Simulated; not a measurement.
# Nb6Tl2, PBE with spin-orbit coupling: a self-consistent calculation at fixed positions

Program: an electronic-structure code (development build), plane waves with its own PAW datasets. The cell matches entry 1521727 of the Crystallography Open Database, at 1.015 times its volume per atom.

## Input

Lengths are in Å, energies in eV and positions fractional. Keys for the starting density, mixing and convergence are left out.

```yaml
crystal:
  lattice:
    - [5.323109, 0.0, 0.0]
    - [0.0, 5.323109, 0.0]
    - [0.0, 0.0, 5.323109]
  atoms:
    - { symbol: Nb, position: [0.25, 0.0, 0.5], spin: 1, spin_axis: [0.44721, 0.0, 0.89443] }
    - { symbol: Nb, position: [0.5, 0.75, 0.0], spin: 1, spin_axis: [0.44721, 0.0, -0.89443] }
    - { symbol: Nb, position: [0.75, 0.0, 0.5], spin: 1, spin_axis: [0.44721, 0.0, 0.89443] }
    - { symbol: Nb, position: [0.5, 0.25, 0.0], spin: 1, spin_axis: [0.44721, 0.0, -0.89443] }
    - { symbol: Nb, position: [0.0, 0.5, 0.75], spin: 1, spin_axis: [0.44721, 0.0, 0.89443] }
    - { symbol: Nb, position: [0.0, 0.5, 0.25], spin: 1, spin_axis: [0.44721, 0.0, -0.89443] }
    - { symbol: Tl, position: [0.0, 0.0, 0.0] }
    - { symbol: Tl, position: [0.5, 0.5, 0.5] }
kpoints:
  mp_grid: { grid: [4, 4, 4], shift: [0.0, 0.0, 0.0] }
magnetization:
  noncollinear: true
  spin_orbit: true
scf:
  occupations: { method: fermi_dirac, width: 0.0152 }
hamiltonian:
  pseudopotentials: { kind: paw_fr }
  xc: pbe
basis:
  ecutwfc: 420
```

## Result

- Free energy: -50278.2810 eV per cell, -6284.7851 eV per atom (its zero depends on the PAW datasets)
- Energy extrapolated to zero smearing: -50278.2759 eV per cell
- Valence electrons: 104
- k-points at the start of the run: 40
- Spin: spinor wavefunctions, with every site's spin moment under 0.01 μB

Electrons near each atom are the smooth valence density's integral over a sphere (radii in Å: Nb 1.40, Tl 1.40). The spheres may overlap, only waves up to 11 Å⁻¹ are summed, and the values aren't ionic charges.

| Atom | Electrons |
|---|---|
| Nb 1 | 11.38 |
| Nb 2 | 11.38 |
| Nb 3 | 11.38 |
| Nb 4 | 11.38 |
| Nb 5 | 11.38 |
| Nb 6 | 11.38 |
| Tl 7 | 11.69 |
| Tl 8 | 11.69 |

Long-wave Fourier components of the smooth valence density, as its integral over the cell times exp(-iG·r), in electrons:

| h k l | d, Å | Re | Im |
|---|---|---|---|
| 0 1 1 | 3.764 | 0.17 | 0.00 |
| 0 1 -1 | 3.764 | 0.17 | 0.00 |
| 1 0 1 | 3.764 | 0.17 | 0.00 |
| 1 0 -1 | 3.764 | 0.17 | 0.00 |
| 1 1 0 | 3.764 | 0.17 | 0.00 |
| 1 -1 0 | 3.764 | 0.17 | 0.00 |
| 0 0 2 | 2.662 | 23.7 | 0.00 |
| 0 2 0 | 2.662 | 23.7 | 0.00 |
| 2 0 0 | 2.662 | 23.7 | 0.00 |
| 0 1 2 | 2.381 | 19.8 | 0.00 |
| 0 1 -2 | 2.381 | 19.8 | 0.00 |
| 0 2 1 | 2.381 | -19.8 | 0.00 |
| 0 2 -1 | 2.381 | -19.8 | 0.00 |
| 1 0 2 | 2.381 | -19.8 | 0.00 |

This state isn't known to be the ground state.
